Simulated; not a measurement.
# PdGa2S4, PBE: a self-consistent calculation at fixed positions

Program: an electronic-structure code (development build), plane waves with its own PAW datasets. The cell is a known structure type with other elements put in, then strained and with its atoms displaced. It was generated, and needn't be a real material.

## Input

Lengths are in Å, energies in eV and positions fractional. Keys for the starting density, mixing and convergence are left out.

```yaml
crystal:
  lattice:
    - [3.551322, 0.024443, 0.063018]
    - [-1.754493, 3.129468, 0.026957]
    - [0.207922, 0.222745, 12.109052]
  atoms:
    - { symbol: Pd, position: [0.063984, 0.964147, 0.513826] }
    - { symbol: Ga, position: [0.431041, 0.752195, 0.218865] }
    - { symbol: Ga, position: [0.69481, 0.291108, 0.787044] }
    - { symbol: S, position: [0.366937, 0.673028, 0.859578] }
    - { symbol: S, position: [0.676425, 0.316828, 0.090301] }
    - { symbol: S, position: [0.361044, 0.678747, 0.379134] }
    - { symbol: S, position: [0.664428, 0.264056, 0.603851] }
kpoints:
  mp_grid: { grid: [6, 6, 2], shift: [0.0, 0.5, 0.5] }
magnetization:
  spin_polarized: false
scf:
  occupations: { method: fermi_dirac }
  lower_state_search: "off"
hamiltonian:
  pseudopotentials: { kind: paw }
  xc: pbe
basis:
  ecutwfc: 420
```

## Result

- Free energy: -18148.1775 eV per cell, -2592.5968 eV per atom (its zero depends on the PAW datasets)
- Energy extrapolated to zero smearing: -18148.1192 eV per cell
- Valence electrons: 68
- k-points at the start of the run: 36
- Spin: not polarised

Electrons near each atom are the smooth valence density's integral over a sphere (radii in Å: Pd 1.40, Ga 1.40, S 1.32). The spheres may overlap, only waves up to 11 Å⁻¹ are summed, and the values aren't ionic charges.

| Atom | Electrons |
|---|---|
| Pd 1 | 17.48 |
| Ga 2 | 12.38 |
| Ga 3 | 12.55 |
| S 4 | 5.52 |
| S 5 | 5.18 |
| S 6 | 5.62 |
| S 7 | 5.61 |

Long-wave Fourier components of the smooth valence density, as its integral over the cell times exp(-iG·r), in electrons:

| h k l | d, Å | Re | Im |
|---|---|---|---|
| 0 0 1 | 12.097 | -12.3 | 2.22 |
| 0 0 2 | 6.049 | -2.57 | -1.55 |
| 0 0 3 | 4.032 | -25.5 | 2.78 |
| 0 1 0 | 3.140 | 5.50 | 2.69 |
| 1 0 0 | 3.107 | -6.86 | 0.74 |
| 1 -1 0 | 3.073 | -7.94 | -2.51 |
| 0 1 1 | 3.067 | 4.69 | -4.20 |
| 1 0 1 | 3.045 | -24.6 | 11.8 |
| 0 0 4 | 3.024 | 13.6 | -9.09 |
| 0 1 -1 | 3.013 | -29.7 | -1.92 |
| 1 -1 1 | 2.987 | 1.76 | 3.62 |
| 1 0 -1 | 2.975 | -1.22 | 0.53 |
| 1 -1 -1 | 2.970 | -24.4 | 9.42 |
| 0 1 2 | 2.829 | 11.4 | -3.90 |

This state isn't known to be the ground state.
